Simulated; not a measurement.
# Sr4Pd4Al2, r2SCAN: a self-consistent calculation at fixed positions

Program: an electronic-structure code (development build), plane waves with its own PAW datasets. The cell is strained, with displaced atoms. It was generated, and needn't be a real material.

## Input

Lengths are in Å, energies in eV and positions fractional. Keys for the starting density, mixing and convergence are left out.

```yaml
crystal:
  lattice:
    - [-5.120197, 0.015345, 2.976336]
    - [5.108025, -0.012589, 2.95536]
    - [-0.026984, 7.646256, 2.969401]
  atoms:
    - { symbol: Sr, position: [0.272999, 0.682159, 0.105428] }
    - { symbol: Sr, position: [0.734544, 0.417841, 0.914078] }
    - { symbol: Sr, position: [0.402006, 0.563554, 0.588204] }
    - { symbol: Sr, position: [0.173638, 0.003769, 0.406357] }
    - { symbol: Pd, position: [0.742348, 0.056249, 0.236578] }
    - { symbol: Pd, position: [0.332594, 0.015097, 0.754567] }
    - { symbol: Pd, position: [0.825028, 0.008782, 0.719316] }
    - { symbol: Pd, position: [0.742833, 0.567195, 0.26034] }
    - { symbol: Al, position: [0.979406, 0.97468, 0.004944] }
    - { symbol: Al, position: [0.712292, 0.236373, 0.513675] }
kpoints:
  mp_grid: { grid: [4, 4, 3], shift: [0.5, 0.5, 0.5] }
magnetization:
  spin_polarized: false
scf:
  occupations: { method: methfessel_paxton, width: 0.0162 }
  lower_state_search: "off"
hamiltonian:
  pseudopotentials: { kind: paw }
  xc: r2scan
basis:
  ecutwfc: 500
```

## Result

- Free energy: -43250.1197 eV per cell, -4325.0120 eV per atom (its zero depends on the PAW datasets)
- Energy extrapolated to zero smearing: -43250.1196 eV per cell
- Valence electrons: 118
- k-points at the start of the run: 24
- Spin: not polarised

Electrons near each atom are the smooth valence density's integral over a sphere (radii in Å: Sr 1.40, Pd 1.40, Al 1.40). The spheres may overlap, only waves up to 11 Å⁻¹ are summed, and the values aren't ionic charges.

| Atom | Electrons |
|---|---|
| Sr 1 | 8.13 |
| Sr 2 | 8.08 |
| Sr 3 | 8.10 |
| Sr 4 | 8.11 |
| Pd 5 | 17.41 |
| Pd 6 | 17.50 |
| Pd 7 | 17.40 |
| Pd 8 | 17.49 |
| Al 9 | 2.34 |
| Al 10 | 2.51 |

Long-wave Fourier components of the smooth valence density, as its integral over the cell times exp(-iG·r), in electrons:

| h k l | d, Å | Re | Im |
|---|---|---|---|
| 0 0 1 | 7.645 | -2.71 | -1.21 |
| 1 -1 0 | 5.114 | -0.90 | -2.77 |
| 1 0 1 | 4.878 | 22.2 | 1.08 |
| 1 0 0 | 4.867 | -5.01 | 22.4 |
| 0 1 0 | 4.860 | 24.1 | 2.80 |
| 0 1 1 | 4.854 | 0.83 | 22.1 |
| 1 -1 1 | 4.261 | -11.8 | -2.21 |
| 1 -1 -1 | 4.240 | -11.2 | -3.89 |
| 0 0 2 | 3.822 | -42.1 | -5.61 |
| 1 0 2 | 3.626 | -1.36 | -22.6 |
| 0 1 -1 | 3.616 | -12.1 | -18.6 |
| 1 0 -1 | 3.613 | -18.6 | 7.30 |
| 0 1 2 | 3.609 | -20.1 | 0.90 |
| 1 -1 2 | 3.070 | 21.6 | 0.64 |

This state isn't known to be the ground state.
